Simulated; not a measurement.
# Tl2Na2, a composed functional: a self-consistent calculation at fixed positions

Program: an electronic-structure code (development build), plane waves with its own PAW datasets. The cell is strained, with displaced atoms. It was generated, and needn't be a real material.

## Input

Lengths are in Å, energies in eV and positions fractional. Keys for the starting density, mixing and convergence are left out.

```yaml
crystal:
  lattice:
    - [0.013185, 3.671626, 3.641271]
    - [3.658923, 7.6e-05, 3.654381]
    - [3.641169, 3.666981, 0.01783]
  atoms:
    - { symbol: Tl, position: [0.520657, 0.505975, 0.494423] }
    - { symbol: Tl, position: [0.764422, 0.754485, 0.740567] }
    - { symbol: Na, position: [0.986609, 0.98228, 0.005391] }
    - { symbol: Na, position: [0.251407, 0.273669, 0.248548] }
kpoints:
  mp_grid: { grid: [4, 4, 4], shift: [0.0, 0.0, 0.0] }
magnetization:
  spin_polarized: false
scf:
  occupations: { method: tetrahedron }
  lower_state_search: "off"
hamiltonian:
  pseudopotentials: { kind: paw }
  xc: { exchange: slater, correlation: vwn5 }
basis:
  ecutwfc: 420
```

## Result

- Free energy: -25228.9108 eV per cell, -6307.2277 eV per atom (its zero depends on the PAW datasets)
- Valence electrons: 44
- k-points at the start of the run: 36
- Spin: not polarised

Electrons near each atom are the smooth valence density's integral over a sphere (radii in Å: Tl 1.40, Na 1.40). The spheres may overlap, only waves up to 11 Å⁻¹ are summed, and the values aren't ionic charges.

| Atom | Electrons |
|---|---|
| Tl 1 | 11.36 |
| Tl 2 | 11.36 |
| Na 3 | 8.31 |
| Na 4 | 8.31 |

Long-wave Fourier components of the smooth valence density, as its integral over the cell times exp(-iG·r), in electrons:

| h k l | d, Å | Re | Im |
|---|---|---|---|
| 1 1 1 | 4.227 | -1.29 | 0.54 |
| 0 1 0 | 4.227 | -2.72 | 3.10 |
| 1 0 0 | 4.207 | -0.99 | 3.62 |
| 0 0 1 | 4.200 | -2.29 | 1.22 |
| 1 0 1 | 3.669 | -0.04 | -0.17 |
| 0 1 1 | 3.643 | 0.05 | 1.27 |
| 1 1 0 | 3.639 | -0.11 | 2.11 |
| 1 -1 0 | 2.587 | 23.8 | -0.19 |
| 1 2 1 | 2.586 | 23.2 | -1.61 |
| 2 1 1 | 2.585 | 23.3 | -1.79 |
| 1 1 2 | 2.584 | 23.6 | -0.63 |
| 0 1 -1 | 2.582 | 23.6 | -0.99 |
| 1 0 -1 | 2.564 | 23.5 | -1.15 |
| 2 1 2 | 2.211 | 0.78 | 1.02 |

This state isn't known to be the ground state.
